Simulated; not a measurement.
# Cu4I6Rb2, PBE: a self-consistent calculation at fixed positions

Program: an electronic-structure code (development build), plane waves with its own PAW datasets. The cell is disordered. It was generated, and needn't be a real material.

## Input

Lengths are in Å, energies in eV and positions fractional. Keys for the starting density, mixing and convergence are left out.

```yaml
crystal:
  lattice:
    - [8.112366, 0.462227, 0.645836]
    - [1.014303, 7.03688, -1.242239]
    - [0.71684, 0.752997, 7.301202]
  atoms:
    - { symbol: Cu, position: [0.992406, 0.424857, 0.462177] }
    - { symbol: Cu, position: [0.595216, 0.55266, 0.016371] }
    - { symbol: Cu, position: [0.922745, 0.130642, 0.904024] }
    - { symbol: Cu, position: [0.71296, 0.308354, 0.269694] }
    - { symbol: I, position: [0.969213, 0.517454, 0.064729] }
    - { symbol: I, position: [0.638362, 0.816778, 0.73138] }
    - { symbol: I, position: [0.349205, 0.437209, 0.524117] }
    - { symbol: I, position: [0.676909, 0.300805, 0.671865] }
    - { symbol: Rb, position: [0.976809, 0.911653, 0.388832] }
    - { symbol: Rb, position: [0.473081, 0.950328, 0.333759] }
    - { symbol: I, position: [0.267871, 0.699111, 0.88783] }
    - { symbol: I, position: [0.285878, 0.123363, 0.950716] }
kpoints:
  mp_grid: { grid: [3, 3, 3], shift: [0.5, 0.0, 0.5] }
magnetization:
  spin_polarized: false
scf:
  occupations: { method: fermi_dirac }
  lower_state_search: "off"
hamiltonian:
  pseudopotentials: { kind: paw }
  xc: pbe
basis:
  ecutwfc: 420
```

## Result

- Free energy: -78110.5895 eV per cell, -6509.2158 eV per atom (its zero depends on the PAW datasets)
- Energy extrapolated to zero smearing: -78110.5182 eV per cell
- Valence electrons: 196
- k-points at the start of the run: 14
- Spin: not polarised

Electrons near each atom are the smooth valence density's integral over a sphere (radii in Å: Cu 1.40, I 1.40, Rb 1.40). The spheres may overlap, only waves up to 11 Å⁻¹ are summed, and the values aren't ionic charges.

| Atom | Electrons |
|---|---|
| Cu 1 | 17.96 |
| Cu 2 | 18.03 |
| Cu 3 | 17.96 |
| Cu 4 | 18.09 |
| I 5 | 15.00 |
| I 6 | 15.10 |
| I 7 | 15.06 |
| I 8 | 15.03 |
| Rb 9 | 7.45 |
| Rb 10 | 7.44 |
| I 11 | 15.07 |
| I 12 | 15.08 |

Long-wave Fourier components of the smooth valence density, as the integral over the cell of the density times exp(-iG·r), in electrons:

| h k l | d, Å | Re | Im |
|---|---|---|---|
| 1 0 0 | 7.862 | -1.05 | 22.6 |
| 0 0 1 | 7.222 | 19.8 | 14.6 |
| 0 1 0 | 7.067 | -35.4 | -27.0 |
| 1 0 1 | 5.925 | 8.49 | -16.8 |
| 1 1 0 | 5.855 | 19.4 | -23.5 |
| 0 1 -1 | 5.304 | 20.9 | -1.32 |
| 1 0 -1 | 4.867 | -6.22 | 7.59 |
| 0 1 1 | 4.831 | -1.95 | 27.7 |
| 1 -1 0 | 4.809 | -19.4 | 7.59 |
| 1 1 1 | 4.707 | 11.4 | -24.4 |
| 1 1 -1 | 4.404 | 16.0 | -35.6 |
| 1 -1 1 | 4.390 | -11.0 | 8.72 |
| 2 0 0 | 3.931 | 1.71 | -1.35 |
| 2 0 1 | 3.775 | -4.73 | -17.9 |

This state isn't known to be the ground state.
